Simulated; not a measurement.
# CuO2Ca2Br2, r2SCAN +U: a self-consistent calculation at fixed positions

Program: an electronic-structure code (development build), plane waves with its own PAW datasets. The cell is strained, with displaced atoms. It was generated, and needn't be a real material.

## Input

Lengths are in Å, energies in eV and positions fractional. Keys for the starting density, mixing and convergence are left out.

```yaml
crystal:
  lattice:
    - [0.065209, 3.627725, 0.047615]
    - [3.778047, 0.065209, -0.040405]
    - [2.011635, 1.7404, -8.813971]
  atoms:
    - { symbol: Cu, position: [0.015728, 0.971081, 0.004906], spin: 1.0 }
    - { symbol: O, position: [0.474456, 0.013557, 0.9962] }
    - { symbol: O, position: [0.9939, 0.539147, 0.990319] }
    - { symbol: Ca, position: [0.409897, 0.392398, 0.187991] }
    - { symbol: Ca, position: [0.563529, 0.600193, 0.816931] }
    - { symbol: Br, position: [0.149018, 0.164483, 0.659584] }
    - { symbol: Br, position: [0.830999, 0.817026, 0.327101] }
kpoints:
  mp_grid: { grid: [5, 5, 2], shift: [0.5, 0.0, 0.5] }
magnetization:
  spin_polarized: true
scf:
  occupations: { method: fermi_dirac }
  lower_state_search: "off"
hamiltonian:
  pseudopotentials: { kind: paw }
  xc: r2scan
  hubbard:
    projectors: all-electron-ortho-atomic
    sites: [{ species: Cu, l: d, u_eff: 4.4 }]
basis:
  ecutwfc: 500
```

## Result

- Free energy: -17004.8132 eV per cell, -2429.2590 eV per atom (its zero depends on the PAW datasets)
- Valence electrons: 65
- Spin: collinear
- Total spin moment of the cell: about 0.8 μB

Electrons near each atom are the smooth valence density's integral over a sphere (radii in Å: Cu 1.40, O 0.95, Ca 1.40, Br 1.40). The spheres may overlap, only waves up to 11 Å⁻¹ are summed, and the values aren't ionic charges. The spin moments are the program's own, from other spheres that don't overlap.

| Atom | Electrons | Spin moment, μB |
|---|---|---|
| Cu 1 | 20.42 | 0.55 |
| O 2 | 5.88 | 0.11 |
| O 3 | 5.86 | 0.12 |
| Ca 4 | 8.53 | 0.00 |
| Ca 5 | 8.57 | 0.00 |
| Br 6 | 6.21 | 0.00 |
| Br 7 | 6.23 | 0.00 |

Eigenvalues of the Hubbard occupation matrices (spin up; spin down):

- Cu 1 3d: 0.96 0.98 0.99 1.00 1.00; 0.45 0.97 0.99 0.99 1.00

Long-wave Fourier components of the smooth valence density, as its integral over the cell times exp(-iG·r), in electrons:

| h k l | d, Å | Re | Im |
|---|---|---|---|
| 0 0 1 | 8.814 | 30.8 | -0.40 |
| 0 0 2 | 4.407 | 12.6 | -0.22 |
| 0 1 1 | 3.708 | 8.41 | 3.32 |
| 0 1 0 | 3.676 | 8.81 | 3.61 |
| 1 0 0 | 3.569 | 8.28 | -2.83 |
| 1 0 1 | 3.533 | 8.94 | -2.72 |
| 0 1 2 | 3.208 | 9.51 | 1.21 |
| 0 1 -1 | 3.146 | 11.1 | 4.05 |
| 1 0 -1 | 3.121 | 9.29 | -1.77 |
| 1 0 2 | 3.050 | 11.5 | -3.29 |
| 0 0 3 | 2.938 | 18.2 | 1.00 |
| 1 1 1 | 2.663 | 19.8 | 2.57 |
| 0 1 3 | 2.605 | 24.8 | 1.52 |
| 1 -1 0 | 2.570 | 18.7 | -5.28 |

This state isn't known to be the ground state.
